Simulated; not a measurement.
# LaPd3, a composed functional: a self-consistent calculation at fixed positions

Program: an electronic-structure code (development build), plane waves with its own PAW datasets. The cell is a known structure type with other elements put in, then strained and with its atoms displaced. It was generated, and needn't be a real material.

## Input

Lengths are in Å, energies in eV and positions fractional. Keys for the starting density, mixing and convergence are left out.

```yaml
crystal:
  lattice:
    - [4.155553, -0.014509, 0.060511]
    - [-0.014509, 4.23867, 0.055391]
    - [0.060511, 0.055391, 4.22286]
  atoms:
    - { symbol: La, position: [0.03045, 0.994281, 0.013979] }
    - { symbol: Pd, position: [0.992848, 0.527526, 0.518903] }
    - { symbol: Pd, position: [0.515817, 0.966295, 0.517368] }
    - { symbol: Pd, position: [0.511429, 0.49235, 0.020009] }
kpoints:
  mp_grid: { grid: [4, 4, 4], shift: [0.5, 0.0, 0.5] }
magnetization:
  spin_polarized: false
scf:
  occupations: { method: gaussian, width: 0.1494 }
  lower_state_search: "off"
hamiltonian:
  pseudopotentials: { kind: paw }
  xc:
    exchange: { pbe: { weight: 1.0, kappa: 1.043, mu: 0.2401 } }
    correlation: lyp
basis:
  ecutwfc: 420
```

## Result

- Free energy: -27241.3302 eV per cell, -6810.3326 eV per atom (its zero depends on the PAW datasets)
- Energy extrapolated to zero smearing: -27241.3159 eV per cell
- Valence electrons: 65
- k-points at the start of the run: 32
- Spin: not polarised

Electrons near each atom are the smooth valence density's integral over a sphere (radii in Å: La 1.40, Pd 1.40). The spheres may overlap, only waves up to 11 Å⁻¹ are summed, and the values aren't ionic charges.

| Atom | Electrons |
|---|---|
| La 1 | 8.43 |
| Pd 2 | 17.35 |
| Pd 3 | 17.35 |
| Pd 4 | 17.34 |

Long-wave Fourier components of the smooth valence density, as its integral over the cell times exp(-iG·r), in electrons:

| h k l | d, Å | Re | Im |
|---|---|---|---|
| 0 1 0 | 4.237 | -8.11 | 5.04 |
| 0 0 1 | 4.220 | -7.98 | 0.91 |
| 1 0 0 | 4.154 | -8.05 | 1.88 |
| 0 1 1 | 3.030 | -8.07 | -3.90 |
| 1 0 1 | 3.005 | -7.80 | -0.38 |
| 1 -1 0 | 2.978 | -6.98 | -1.27 |
| 1 1 0 | 2.955 | -7.49 | -0.67 |
| 0 1 -1 | 2.952 | -6.89 | -5.78 |
| 1 0 -1 | 2.919 | -7.44 | -2.76 |
| 1 1 1 | 2.466 | 31.4 | -4.45 |
| 1 -1 1 | 2.436 | 30.1 | -6.09 |
| 1 -1 -1 | 2.430 | 30.5 | 0.95 |
| 1 1 -1 | 2.378 | 30.2 | 2.74 |
| 0 2 0 | 2.119 | 24.7 | 1.49 |

This state isn't known to be the ground state.
